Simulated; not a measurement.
# Ca4S4, r2SCAN: a self-consistent calculation at fixed positions

Program: an electronic-structure code (development build), plane waves with its own PAW datasets. The cell is strained, with displaced atoms. It was generated, and needn't be a real material.

## Input

Lengths are in Å, energies in eV and positions fractional. Keys for the starting density, mixing and convergence are left out.

```yaml
crystal:
  lattice:
    - [-2.747427, 5.452679, 3.002609]
    - [2.583257, -2.785441, 5.95925]
    - [2.827578, 2.819084, -0.105339]
  atoms:
    - { symbol: Ca, position: [0.99904, 0.020347, 0.032627] }
    - { symbol: Ca, position: [0.015243, 0.512592, 0.375455] }
    - { symbol: Ca, position: [0.468802, 0.780021, 0.717357] }
    - { symbol: Ca, position: [0.484451, 0.23108, 0.365935] }
    - { symbol: S, position: [0.262915, 0.339468, 0.928999] }
    - { symbol: S, position: [0.230341, 0.848203, 0.352668] }
    - { symbol: S, position: [0.785528, 0.174998, 0.61237] }
    - { symbol: S, position: [0.759368, 0.637308, 0.206383] }
kpoints:
  mp_grid: { grid: [3, 3, 5], shift: [0.5, 0.0, 0.5] }
magnetization:
  spin_polarized: false
scf:
  occupations: { method: fermi_dirac }
  lower_state_search: "off"
hamiltonian:
  pseudopotentials: { kind: paw }
  xc: r2scan
basis:
  ecutwfc: 500
```

## Result

- Free energy: -10926.4078 eV per cell, -1365.8010 eV per atom (its zero depends on the PAW datasets)
- Energy extrapolated to zero smearing: -10926.4078 eV per cell
- Valence electrons: 64
- k-points at the start of the run: 23
- Spin: not polarised

Electrons near each atom are the smooth valence density's integral over a sphere (radii in Å: Ca 1.40, S 1.32). The spheres may overlap, only waves up to 11 Å⁻¹ are summed, and the values aren't ionic charges.

| Atom | Electrons |
|---|---|
| Ca 1 | 8.52 |
| Ca 2 | 8.80 |
| Ca 3 | 8.50 |
| Ca 4 | 8.56 |
| S 5 | 5.53 |
| S 6 | 5.52 |
| S 7 | 5.45 |
| S 8 | 5.47 |

Long-wave Fourier components of the smooth valence density, as the integral over the cell of the density times exp(-iG·r), in electrons:

| h k l | d, Å | Re | Im |
|---|---|---|---|
| 0 1 0 | 7.037 | 1.71 | -1.40 |
| 1 0 0 | 6.532 | 1.92 | -3.20 |
| 1 -1 0 | 4.999 | -2.55 | -0.68 |
| 1 1 0 | 4.600 | -0.40 | -0.83 |
| 0 0 1 | 3.847 | -4.80 | -7.28 |
| 1 0 1 | 3.784 | 6.57 | -9.46 |
| 0 2 0 | 3.518 | -4.94 | -1.60 |
| 1 -1 1 | 3.428 | 1.74 | 4.47 |
| 0 1 -1 | 3.401 | 7.74 | -4.00 |
| 0 1 1 | 3.350 | 2.57 | 4.89 |
| 2 0 0 | 3.266 | 11.2 | 3.88 |
| 1 1 1 | 3.244 | 10.5 | 2.39 |
| 1 -2 0 | 3.211 | 11.1 | 5.05 |
| 2 -1 0 | 3.062 | 1.49 | 1.84 |

This state isn't known to be the ground state.
